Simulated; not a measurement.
# LaCu, a composed functional: a self-consistent calculation at fixed positions

Program: an electronic-structure code (development build), plane waves with its own PAW datasets. The cell is a known structure type with other elements put in, then strained and with its atoms displaced. It was generated, and needn't be a real material.

## Input

Lengths are in Å, energies in eV and positions fractional. Keys for the starting density, mixing and convergence are left out.

```yaml
crystal:
  lattice:
    - [3.60653, -0.001083, -0.009203]
    - [-0.001083, 3.577555, 0.012238]
    - [-0.009473, 0.012597, 3.719364]
  atoms:
    - { symbol: La, position: [0.472202, 0.530687, 0.480398] }
    - { symbol: Cu, position: [0.010885, 0.003297, 0.930001] }
kpoints:
  mp_grid: { grid: [4, 4, 3], shift: [0, 0, 0] }
magnetization:
  spin_polarized: false
scf:
  occupations: { method: fermi_dirac }
hamiltonian:
  pseudopotentials: { kind: paw }
  xc:
    exchange: pbe
    correlation: pbe
    exx: { coeff: 0.439, omega: 0.162 }
basis:
  ecutwfc: 420
```

## Result

The hybrid ran on the mesh above. Its free energy and density were then corrected to a 5×5×5 mesh, by adding the change that a PBE run showed between the two meshes.

- Free energy: -12881.6666 eV per cell, -6440.8333 eV per atom (its zero depends on the PAW datasets)
- Valence electrons: 30
- k-points at the start of the run: 26
- Spin: not polarised

Electrons near each atom are the smooth valence density's integral over a sphere (radii in Å: La 1.40, Cu 1.40). The spheres may overlap, only waves up to 11 Å⁻¹ are summed, and the values aren't ionic charges.

| Atom | Electrons |
|---|---|
| La 1 | 8.19 |
| Cu 2 | 18.48 |

Long-wave Fourier components of the smooth valence density, as its integral over the cell times exp(-iG·r), in electrons:

| h k l | d, Å | Re | Im |
|---|---|---|---|
| 0 0 1 | 3.719 | 9.07 | 6.14 |
| 1 0 0 | 3.607 | 10.7 | -1.99 |
| 0 1 0 | 3.578 | 10.8 | 0.66 |
| 1 0 -1 | 2.596 | 14.8 | -6.49 |
| 0 1 1 | 2.587 | 15.3 | 5.34 |
| 1 0 1 | 2.583 | 15.4 | 5.78 |
| 0 1 -1 | 2.570 | 14.9 | -6.92 |
| 1 -1 0 | 2.541 | 16.1 | 0.36 |
| 1 1 0 | 2.539 | 16.2 | -1.25 |
| 1 -1 -1 | 2.106 | 8.69 | -6.00 |
| 1 1 1 | 2.098 | 9.32 | 3.87 |
| 1 1 -1 | 2.096 | 8.43 | -5.72 |
| 1 -1 1 | 2.090 | 9.34 | 3.67 |
| 0 0 2 | 1.860 | 7.80 | 8.56 |

This state isn't known to be the ground state.
